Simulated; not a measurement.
# Sn3Yb, HSE06: a self-consistent calculation at fixed positions

Program: an electronic-structure code (development build), plane waves with its own PAW datasets. The cell is a known structure type with other elements put in, at an estimated volume. It was generated, and needn't be a real material.

## Input

Lengths are in Å, energies in eV and positions fractional. Keys for the starting density, mixing and convergence are left out.

```yaml
crystal:
  lattice:
    - [4.620056, 0.0, 0.0]
    - [0.0, 4.620056, 0.0]
    - [0.0, 0.0, 4.620056]
  atoms:
    - { symbol: Sn, position: [0.0, 0.5, 0.5] }
    - { symbol: Sn, position: [0.5, 0.0, 0.5] }
    - { symbol: Sn, position: [0.5, 0.5, 0.0] }
    - { symbol: Yb, position: [0.0, 0.0, 0.0] }
kpoints:
  mp_grid: { grid: [2, 2, 2], shift: [0, 0, 0] }
magnetization:
  spin_polarized: false
scf:
  occupations: { method: methfessel_paxton, width: 0.057 }
hamiltonian:
  pseudopotentials: { kind: paw }
  xc: hse06
basis:
  ecutwfc: 420
```

## Result

The hybrid ran on the mesh above. Its free energy and density were then corrected to a 4×4×4 mesh, by adding the change that a PBE run showed between the two meshes.

- Free energy: -31880.2823 eV per cell, -7970.0706 eV per atom (its zero depends on the PAW datasets)
- Valence electrons: 66
- k-points at the start of the run: 4
- Spin: not polarised

Electrons near each atom are the smooth valence density's integral over a sphere (radii in Å: Sn 1.40, Yb 1.40). The spheres may overlap, only waves up to 11 Å⁻¹ are summed, and the values aren't ionic charges.

| Atom | Electrons |
|---|---|
| Sn 1 | 12.24 |
| Sn 2 | 12.24 |
| Sn 3 | 12.24 |
| Yb 4 | 22.17 |

Long-wave Fourier components of the smooth valence density, as its integral over the cell times exp(-iG·r), in electrons:

| h k l | d, Å | Re | Im |
|---|---|---|---|
| 0 0 1 | 4.620 | 9.20 | 0.00 |
| 0 1 0 | 4.620 | 9.20 | 0.00 |
| 1 0 0 | 4.620 | 9.20 | 0.00 |
| 0 1 1 | 3.267 | 8.53 | 0.00 |
| 0 1 -1 | 3.267 | 8.53 | 0.00 |
| 1 0 1 | 3.267 | 8.53 | 0.00 |
| 1 0 -1 | 3.267 | 8.53 | 0.00 |
| 1 1 0 | 3.267 | 8.53 | 0.00 |
| 1 -1 0 | 3.267 | 8.53 | 0.00 |
| 1 1 1 | 2.667 | 37.2 | 0.00 |
| 1 1 -1 | 2.667 | 37.2 | 0.00 |
| 1 -1 1 | 2.667 | 37.2 | 0.00 |
| 1 -1 -1 | 2.667 | 37.2 | 0.00 |
| 0 0 2 | 2.310 | 32.4 | 0.00 |

This state isn't known to be the ground state.
